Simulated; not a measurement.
# IrCo, r2SCAN0: a self-consistent calculation at fixed positions

Program: an electronic-structure code (development build), plane waves with its own PAW datasets. The cell is a known structure type with other elements put in, then strained and with its atoms displaced. It was generated, and needn't be a real material.

## Input

Lengths are in Å, energies in eV and positions fractional. Keys for the starting density, mixing and convergence are left out.

```yaml
crystal:
  lattice:
    - [2.799581, 0.041215, -0.066672]
    - [0.041215, 2.803942, -0.028014]
    - [-0.066672, -0.028014, 2.835428]
  atoms:
    - { symbol: Ir, position: [0.429191, 0.508124, 0.544568], spin: 1.0 }
    - { symbol: Co, position: [0.031282, 0.081961, 0.036687], spin: -3.0 }
kpoints:
  mp_grid: { grid: [4, 4, 4], shift: [0, 0, 0] }
magnetization:
  spin_polarized: true
scf:
  occupations: { method: fermi_dirac }
hamiltonian:
  pseudopotentials: { kind: paw }
  xc: r2scan0
basis:
  ecutwfc: 500
```

## Result

The hybrid ran on the mesh above. Its free energy and density were then corrected to a 6×6×6 mesh, by adding the change that an r2SCAN run showed between the two meshes.

- Free energy: -17072.3208 eV per cell, -8536.1604 eV per atom (its zero depends on the PAW datasets)
- Valence electrons: 34
- k-points at the start of the run: 36
- Spin: collinear
- Total spin moment of the cell: about -2.8 μB

Electrons near each atom are the smooth valence density's integral over a sphere (radii in Å: Ir 1.40, Co 1.39). The spheres may overlap, only waves up to 11 Å⁻¹ are summed, and the values aren't ionic charges. The spin moments are the program's own, from other spheres that don't overlap.

| Atom | Electrons | Spin moment, μB |
|---|---|---|
| Ir 1 | 16.79 | -0.67 |
| Co 2 | 17.92 | -2.35 |

Long-wave Fourier components of the smooth valence density, as its integral over the cell times exp(-iG·r), in electrons:

| h k l | d, Å | Re | Im |
|---|---|---|---|
| 0 0 1 | 2.833 | 2.84 | -0.19 |
| 0 1 0 | 2.803 | 1.27 | -5.54 |
| 1 0 0 | 2.796 | 3.52 | -6.40 |
| 1 0 -1 | 2.038 | 14.1 | 4.22 |
| 0 1 -1 | 2.011 | 14.8 | -1.40 |
| 1 1 0 | 2.009 | 12.5 | -4.08 |
| 0 1 1 | 1.974 | 12.2 | -8.21 |
| 1 -1 0 | 1.952 | 13.6 | 5.49 |
| 1 0 1 | 1.945 | 13.8 | -2.99 |
| 1 1 -1 | 1.676 | 4.13 | -6.19 |
| 1 -1 -1 | 1.622 | 4.10 | 1.57 |
| 1 1 1 | 1.603 | 1.08 | -6.62 |
| 1 -1 1 | 1.593 | 4.30 | -0.06 |
| 0 0 2 | 1.416 | 7.89 | -4.18 |

A later search on this cell and these settings reached a lower state, so the state above isn't the ground state.
